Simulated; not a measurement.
# W2Rh6, a composed functional: a self-consistent calculation at fixed positions

Program: an electronic-structure code (development build), plane waves with its own PAW datasets. The cell is strained, with displaced atoms. It was generated, and needn't be a real material.

## Input

Lengths are in Å, energies in eV and positions fractional. Keys for the starting density, mixing and convergence are left out.

```yaml
crystal:
  lattice:
    - [5.543905, 0.006767, -0.00662]
    - [-2.766092, 4.802432, -0.00442]
    - [-0.005281, -0.00712, 4.408976]
  atoms:
    - { symbol: W, position: [0.358608, 0.668497, 0.279674] }
    - { symbol: W, position: [0.663211, 0.304138, 0.764381] }
    - { symbol: Rh, position: [0.844231, 0.677641, 0.226584] }
    - { symbol: Rh, position: [0.180104, 0.834632, 0.796828] }
    - { symbol: Rh, position: [0.355635, 0.201741, 0.266712] }
    - { symbol: Rh, position: [0.152343, 0.336953, 0.805142] }
    - { symbol: Rh, position: [0.845114, 0.144419, 0.257122] }
    - { symbol: Rh, position: [0.687221, 0.850741, 0.707647] }
kpoints:
  mp_grid: { grid: [4, 4, 4], shift: [0.5, 0.5, 0.5] }
magnetization:
  spin_polarized: false
scf:
  occupations: { method: fermi_dirac }
  lower_state_search: "off"
hamiltonian:
  pseudopotentials: { kind: paw }
  xc: { exchange: r2scan, correlation: pbe }
basis:
  ecutwfc: 500
```

## Result

- Free energy: -59279.4590 eV per cell, -7409.9324 eV per atom (its zero depends on the PAW datasets)
- Energy extrapolated to zero smearing: -59279.3651 eV per cell
- Valence electrons: 130
- k-points at the start of the run: 32
- Spin: not polarised

Electrons near each atom are the smooth valence density's integral over a sphere (radii in Å: W 1.40, Rh 1.40). The spheres may overlap, only waves up to 11 Å⁻¹ are summed, and the values aren't ionic charges.

| Atom | Electrons |
|---|---|
| W 1 | 12.46 |
| W 2 | 12.39 |
| Rh 3 | 16.51 |
| Rh 4 | 16.48 |
| Rh 5 | 16.53 |
| Rh 6 | 16.56 |
| Rh 7 | 16.63 |
| Rh 8 | 16.65 |

Long-wave Fourier components of the smooth valence density, as the integral over the cell of the density times exp(-iG·r), in electrons:

| h k l | d, Å | Re | Im |
|---|---|---|---|
| 1 0 0 | 4.807 | 3.52 | 1.80 |
| 0 1 0 | 4.806 | 6.05 | -1.19 |
| 1 -1 0 | 4.797 | 5.02 | 4.60 |
| 0 0 1 | 4.409 | 3.98 | -1.51 |
| 1 0 -1 | 3.255 | 1.13 | -7.02 |
| 0 1 -1 | 3.254 | 1.51 | -4.06 |
| 1 -1 -1 | 3.247 | 3.70 | 2.37 |
| 1 -1 1 | 3.245 | -6.69 | -11.6 |
| 0 1 1 | 3.244 | -7.62 | 0.45 |
| 1 0 1 | 3.243 | 12.3 | -3.56 |
| 1 1 0 | 2.777 | -6.01 | 6.56 |
| 2 -1 0 | 2.772 | -6.68 | 4.88 |
| 1 -2 0 | 2.771 | -6.93 | 2.78 |
| 2 0 0 | 2.404 | -26.3 | 3.96 |

This state isn't known to be the ground state.
